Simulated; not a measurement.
# Sn2CaTeO6, a composed functional: a self-consistent calculation at fixed positions

Program: an electronic-structure code (development build), plane waves with its own PAW datasets. The cell is a known structure type with other elements put in, at an estimated volume. It was generated, and needn't be a real material.

## Input

Lengths are in Å, energies in eV and positions fractional. Keys for the starting density, mixing and convergence are left out.

```yaml
crystal:
  lattice:
    - [0.0, 3.914439, 3.914439]
    - [3.914439, 0.0, 3.914439]
    - [3.914439, 3.914439, 0.0]
  atoms:
    - { symbol: Sn, position: [0.25, 0.25, 0.25] }
    - { symbol: Sn, position: [0.75, 0.75, 0.75] }
    - { symbol: Ca, position: [0.0, 0.0, 0.0] }
    - { symbol: Te, position: [0.5, 0.5, 0.5] }
    - { symbol: O, position: [0.731, 0.269, 0.269] }
    - { symbol: O, position: [0.269, 0.731, 0.269] }
    - { symbol: O, position: [0.269, 0.731, 0.731] }
    - { symbol: O, position: [0.731, 0.269, 0.731] }
    - { symbol: O, position: [0.269, 0.269, 0.731] }
    - { symbol: O, position: [0.731, 0.731, 0.269] }
kpoints:
  mp_grid: { grid: [2, 2, 2], shift: [0, 0, 0] }
magnetization:
  spin_polarized: false
scf:
  occupations: { method: gaussian, width: 0.1191 }
hamiltonian:
  pseudopotentials: { kind: paw }
  xc: { preset: r2scan0, exx: 0.27 }
total_charge: 1
basis:
  ecutwfc: 500
```

## Result

The hybrid ran on the mesh above. Its free energy and density were then corrected to a 4×4×4 mesh, by adding the change that an r2SCAN run showed between the two meshes.

- Free energy: -24309.5849 eV per cell, -2430.9585 eV per atom (its zero depends on the PAW datasets)
- Valence electrons: 89
- k-points at the start of the run: 3
- Spin: not polarised

Electrons near each atom are the smooth valence density's integral over a sphere (radii in Å: Sn 1.40, Ca 1.40, Te 1.40, O 0.95). The spheres may overlap, only waves up to 11 Å⁻¹ are summed, and the values aren't ionic charges.

| Atom | Electrons |
|---|---|
| Sn 1 | 11.68 |
| Sn 2 | 11.68 |
| Ca 3 | 9.25 |
| Te 4 | 16.76 |
| O 5 | 5.86 |
| O 6 | 5.86 |
| O 7 | 5.86 |
| O 8 | 5.86 |
| O 9 | 5.86 |
| O 10 | 5.86 |

Long-wave Fourier components of the smooth valence density, as its integral over the cell times exp(-iG·r), in electrons:

| h k l | d, Å | Re | Im |
|---|---|---|---|
| 0 1 0 | 4.520 | -8.26 | 0.00 |
| 1 0 0 | 4.520 | -8.26 | 0.00 |
| 1 1 1 | 4.520 | -8.26 | 0.00 |
| 0 0 1 | 4.520 | -8.26 | 0.00 |
| 1 1 0 | 3.914 | 9.21 | 0.00 |
| 0 1 1 | 3.914 | 9.21 | 0.00 |
| 1 0 1 | 3.914 | 9.21 | 0.00 |
| 1 2 1 | 2.768 | 20.7 | 0.00 |
| 1 -1 0 | 2.768 | 20.7 | 0.00 |
| 2 1 1 | 2.768 | 20.7 | 0.00 |
| 0 1 -1 | 2.768 | 20.7 | 0.00 |
| 1 0 -1 | 2.768 | 20.7 | 0.00 |
| 1 1 2 | 2.768 | 20.7 | 0.00 |
| 1 2 0 | 2.361 | -2.00 | 0.00 |

This state isn't known to be the ground state.
